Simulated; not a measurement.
# CrNaS2, PBEsol with spin-orbit coupling: a self-consistent calculation at fixed positions

Program: an electronic-structure code (development build), plane waves with its own PAW datasets. The cell is strained, with displaced atoms. It was generated, and needn't be a real material.

## Input

Lengths are in Å, energies in eV and positions fractional. Keys for the starting density, mixing and convergence are left out.

```yaml
crystal:
  lattice:
    - [0.01865, -1.758292, 3.008907]
    - [0.895303, -3.334071, -0.024617]
    - [6.622058, -0.039518, 0.018486]
  atoms:
    - { symbol: Cr, position: [0.002771, 0.984794, 0.002639], spin: 3, spin_axis: [0.00535, -0.50453, 0.86338] }
    - { symbol: Na, position: [0.489964, 0.020088, 0.490621] }
    - { symbol: S, position: [0.264455, 0.468873, 0.787536] }
    - { symbol: S, position: [0.722305, 0.52538, 0.201763] }
kpoints:
  mp_grid: { grid: [6, 6, 3], shift: [0.5, 0.0, 0.5] }
magnetization:
  noncollinear: true
  spin_orbit: true
scf:
  occupations: { method: gaussian, width: 0.0354 }
hamiltonian:
  pseudopotentials: { kind: paw_fr }
  xc: pbesol
basis:
  ecutwfc: 420
```

## Result

- Free energy: -6598.6956 eV per cell, -1649.6739 eV per atom (its zero depends on the PAW datasets)
- Energy extrapolated to zero smearing: -6598.6956 eV per cell
- Valence electrons: 35
- k-points at the start of the run: 108
- Spin: spinor wavefunctions
- Total spin moment of the cell: about (0.0, -1.5, 2.6) μB

Electrons near each atom are the smooth valence density's integral over a sphere (radii in Å: Cr 1.40, Na 1.40, S 1.32). The spheres may overlap, only waves up to 11 Å⁻¹ are summed, and the values aren't ionic charges. The spin moments are the program's own, under a smooth weight round each atom that overlaps its neighbours', so an atom can show some of a neighbour's spin and they needn't add up to the total.

| Atom | Electrons | Spin moment (x, y, z), μB |
|---|---|---|
| Cr 1 | 13.48 | 0.01, -1.32, 2.26 |
| Na 2 | 8.43 | 0.00, 0.00, 0.00 |
| S 3 | 5.43 | 0.00, -0.02, 0.03 |
| S 4 | 5.49 | 0.00, -0.03, 0.05 |

Long-wave Fourier components of the smooth valence density, as the integral over the cell of the density times exp(-iG·r), in electrons:

| h k l | d, Å | Re | Im |
|---|---|---|---|
| 0 0 1 | 6.324 | 7.06 | -0.59 |
| 0 0 2 | 3.162 | 11.4 | 0.14 |
| 1 0 0 | 3.023 | 2.03 | -0.61 |
| 0 1 1 | 2.982 | 2.19 | 1.17 |
| 1 1 0 | 2.944 | 2.39 | 1.12 |
| 1 0 -1 | 2.888 | 10.7 | -0.02 |
| 0 1 0 | 2.888 | 10.7 | -0.04 |
| 1 1 1 | 2.858 | 10.8 | 0.08 |
| 1 0 1 | 2.591 | 18.2 | 0.74 |
| 0 1 2 | 2.540 | 17.9 | 0.76 |
| 1 1 -1 | 2.513 | 17.7 | 0.12 |
| 0 1 -1 | 2.374 | 0.60 | 2.00 |
| 1 1 2 | 2.361 | 0.43 | -0.15 |
| 1 0 -2 | 2.354 | 0.67 | 0.47 |

This state isn't known to be the ground state.
